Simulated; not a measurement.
# Rh2Si2Y, PBE: a self-consistent calculation at fixed positions

Program: an electronic-structure code (development build), plane waves with its own PAW datasets. The cell is a known structure type with other elements put in, then strained and with its atoms displaced. It was generated, and needn't be a real material.

## Input

Lengths are in Å, energies in eV and positions fractional. Keys for the starting density, mixing and convergence are left out.

```yaml
crystal:
  lattice:
    - [4.042104, -0.015408, -0.068804]
    - [-0.015408, 4.043048, -0.003686]
    - [-0.093331, -0.005, 5.41]
  atoms:
    - { symbol: Rh, position: [0.003509, 0.496186, 0.51636] }
    - { symbol: Rh, position: [0.529193, 0.017401, 0.481809] }
    - { symbol: Si, position: [0.477163, 0.517225, 0.230737] }
    - { symbol: Si, position: [0.516846, 0.527981, 0.77091] }
    - { symbol: "Y", position: [0.014864, 0.984216, 0.004906] }
kpoints:
  mp_grid: { grid: [5, 5, 4], shift: [0.0, 0.0, 0.5] }
magnetization:
  spin_polarized: false
scf:
  occupations: { method: fermi_dirac }
  lower_state_search: "off"
hamiltonian:
  pseudopotentials: { kind: paw }
  xc: pbe
basis:
  ecutwfc: 420
```

## Result

- Free energy: -17930.5244 eV per cell, -3586.1049 eV per atom (its zero depends on the PAW datasets)
- Energy extrapolated to zero smearing: -17930.4800 eV per cell
- Valence electrons: 53
- k-points at the start of the run: 50
- Spin: not polarised

Electrons near each atom are the smooth valence density's integral over a sphere (radii in Å: Rh 1.40, Si 1.40, Y 1.40). The spheres may overlap, only waves up to 11 Å⁻¹ are summed, and the values aren't ionic charges.

| Atom | Electrons |
|---|---|
| Rh 1 | 16.36 |
| Rh 2 | 16.36 |
| Si 3 | 3.66 |
| Si 4 | 3.62 |
| Y 5 | 8.81 |

Long-wave Fourier components of the smooth valence density, as its integral over the cell times exp(-iG·r), in electrons:

| h k l | d, Å | Re | Im |
|---|---|---|---|
| 0 0 1 | 5.408 | -20.1 | -0.43 |
| 0 1 0 | 4.043 | 2.98 | -0.45 |
| 1 0 0 | 4.040 | 3.27 | 1.34 |
| 1 0 -1 | 3.291 | 5.23 | -4.70 |
| 0 1 -1 | 3.241 | 5.52 | 4.79 |
| 0 1 1 | 3.235 | 5.12 | -0.52 |
| 1 0 1 | 3.185 | 4.87 | -0.04 |
| 1 -1 0 | 2.869 | -13.9 | 0.59 |
| 1 1 0 | 2.847 | -13.4 | 2.74 |
| 0 0 2 | 2.704 | 22.0 | -0.05 |
| 1 -1 -1 | 2.559 | 22.4 | -1.85 |
| 1 1 -1 | 2.546 | 21.6 | -2.49 |
| 1 -1 1 | 2.511 | 22.1 | -1.81 |
| 1 1 1 | 2.493 | 22.0 | -2.62 |

This state isn't known to be the ground state.
